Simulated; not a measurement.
# Cd2P2S5H, r2SCAN: a self-consistent calculation at fixed positions

Program: an electronic-structure code (development build), plane waves with its own PAW datasets. The cell is a crystal's, with a point defect. It was generated, and needn't be a real material.

## Input

Lengths are in Å, energies in eV and positions fractional. Keys for the starting density, mixing and convergence are left out.

```yaml
crystal:
  lattice:
    - [2.969291, 5.203889, 0.030358]
    - [-3.037514, 5.243277, 0.01111]
    - [-2.994682, 1.785876, 6.249195]
  atoms:
    - { symbol: Cd, position: [0.336626, 0.336323, 0.967458] }
    - { symbol: Cd, position: [0.669628, 0.680195, 0.047179] }
    - { symbol: P, position: [0.033827, 0.876572, 0.180846] }
    - { symbol: P, position: [0.997478, 0.013641, 0.84847] }
    - { symbol: S, position: [0.745095, 0.154873, 0.25134] }
    - { symbol: S, position: [0.048672, 0.526755, 0.25747] }
    - { symbol: S, position: [0.358146, 0.891183, 0.2298] }
    - { symbol: S, position: [0.170772, 0.923959, 0.709812] }
    - { symbol: H, position: [0.919536, 0.498746, 0.750205] }
    - { symbol: S, position: [0.594956, 0.179879, 0.733114] }
kpoints:
  mp_grid: { grid: [4, 4, 3], shift: [0.5, 0.0, 0.5] }
magnetization:
  spin_polarized: false
scf:
  occupations: { method: gaussian, width: 0.0203 }
  lower_state_search: "off"
hamiltonian:
  pseudopotentials: { kind: paw }
  xc: r2scan
basis:
  ecutwfc: 500
```

## Result

- Free energy: -22592.7208 eV per cell, -2259.2721 eV per atom (its zero depends on the PAW datasets)
- Energy extrapolated to zero smearing: -22592.7202 eV per cell
- Valence electrons: 81
- k-points at the start of the run: 24
- Spin: not polarised

Electrons near each atom are the smooth valence density's integral over a sphere (radii in Å: Cd 1.40, P 1.39, S 1.32, H 0.66). The spheres may overlap, only waves up to 11 Å⁻¹ are summed, and the values aren't ionic charges.

| Atom | Electrons |
|---|---|
| Cd 1 | 18.79 |
| Cd 2 | 18.92 |
| P 3 | 5.97 |
| P 4 | 6.45 |
| S 5 | 5.56 |
| S 6 | 5.77 |
| S 7 | 5.61 |
| S 8 | 6.23 |
| H 9 | 0.52 |
| S 10 | 5.48 |

Long-wave Fourier components of the smooth valence density, as its integral over the cell times exp(-iG·r), in electrons:

| h k l | d, Å | Re | Im |
|---|---|---|---|
| 0 0 1 | 6.252 | 37.1 | -5.88 |
| 0 1 1 | 5.042 | -1.29 | 5.65 |
| 1 1 0 | 5.021 | -8.50 | 4.50 |
| 1 0 0 | 5.003 | -9.78 | -1.54 |
| 1 1 1 | 4.579 | -21.0 | 6.61 |
| 0 1 0 | 4.575 | -4.05 | 0.63 |
| 1 0 -1 | 4.514 | -20.2 | 1.46 |
| 1 0 1 | 3.492 | -6.21 | -1.01 |
| 0 1 2 | 3.490 | -3.59 | -0.92 |
| 1 1 -1 | 3.475 | -7.55 | -2.61 |
| 0 0 2 | 3.126 | 8.12 | -4.17 |
| 1 1 2 | 3.058 | -26.6 | 1.43 |
| 0 1 -1 | 3.052 | -19.4 | -1.63 |
| 1 2 1 | 3.030 | 22.1 | -3.62 |

This state isn't known to be the ground state.
